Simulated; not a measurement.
# Na4B2Pb2, r2SCAN: a self-consistent calculation at fixed positions

Program: an electronic-structure code (development build), plane waves with its own PAW datasets. The cell is a known structure type with other elements put in, at an estimated volume. It was generated, and needn't be a real material.

## Input

Lengths are in Å, energies in eV and positions fractional. Keys for the starting density, mixing and convergence are left out.

```yaml
crystal:
  lattice:
    - [4.948737, 0.0, 0.0]
    - [-2.474368, 4.285732, 0.0]
    - [0.0, 0.0, 9.85002]
  atoms:
    - { symbol: Na, position: [0.3333, 0.6667, 0.5808] }
    - { symbol: Na, position: [0.6666, 0.3333, 0.0808] }
    - { symbol: Na, position: [0.3333, 0.6667, 0.9192] }
    - { symbol: Na, position: [0.6667, 0.3334, 0.4192] }
    - { symbol: B, position: [0.0, 0.0, 0.25] }
    - { symbol: B, position: [0.0, 0.0, 0.75] }
    - { symbol: Pb, position: [0.3333, 0.6667, 0.25] }
    - { symbol: Pb, position: [0.6666, 0.3333, 0.75] }
kpoints:
  mp_grid: { grid: [4, 4, 2], shift: [0.0, 0.0, 0.5] }
magnetization:
  spin_polarized: false
scf:
  occupations: { method: gaussian, width: 0.2946 }
  lower_state_search: "off"
hamiltonian:
  pseudopotentials: { kind: paw }
  xc: r2scan
basis:
  ecutwfc: 500
```

## Result

- Free energy: -30104.1263 eV per cell, -3763.0158 eV per atom (its zero depends on the PAW datasets)
- Energy extrapolated to zero smearing: -30104.0475 eV per cell
- Valence electrons: 70
- k-points at the start of the run: 16
- Spin: not polarised

Electrons near each atom are the smooth valence density's integral over a sphere (radii in Å: Na 1.40, B 1.15, Pb 1.40). The spheres may overlap, only waves up to 11 Å⁻¹ are summed, and the values aren't ionic charges.

| Atom | Electrons |
|---|---|
| Na 1 | 8.24 |
| Na 2 | 8.24 |
| Na 3 | 8.24 |
| Na 4 | 8.24 |
| B 5 | 2.07 |
| B 6 | 2.07 |
| Pb 7 | 12.05 |
| Pb 8 | 12.05 |

Long-wave Fourier components of the smooth valence density, as its integral over the cell times exp(-iG·r), in electrons:

| h k l | d, Å | Re | Im |
|---|---|---|---|
| 0 0 2 | 4.925 | -10.0 | 0.00 |
| 1 0 0 | 4.286 | -21.0 | -0.01 |
| 0 1 0 | 4.286 | -21.0 | 0.00 |
| 1 -1 0 | 4.286 | -21.0 | -0.01 |
| 1 0 1 | 3.930 | -4.20 | -0.01 |
| 1 0 -1 | 3.930 | 4.19 | 0.00 |
| 0 1 1 | 3.930 | 4.21 | 0.00 |
| 0 1 -1 | 3.930 | -4.20 | 0.00 |
| 1 -1 1 | 3.930 | 4.20 | 0.00 |
| 1 -1 -1 | 3.930 | -4.20 | 0.00 |
| 1 0 2 | 3.233 | -1.97 | 0.00 |
| 1 0 -2 | 3.233 | -1.96 | 0.00 |
| 0 1 2 | 3.233 | -1.97 | 0.00 |
| 0 1 -2 | 3.233 | -1.97 | 0.00 |

This state isn't known to be the ground state.
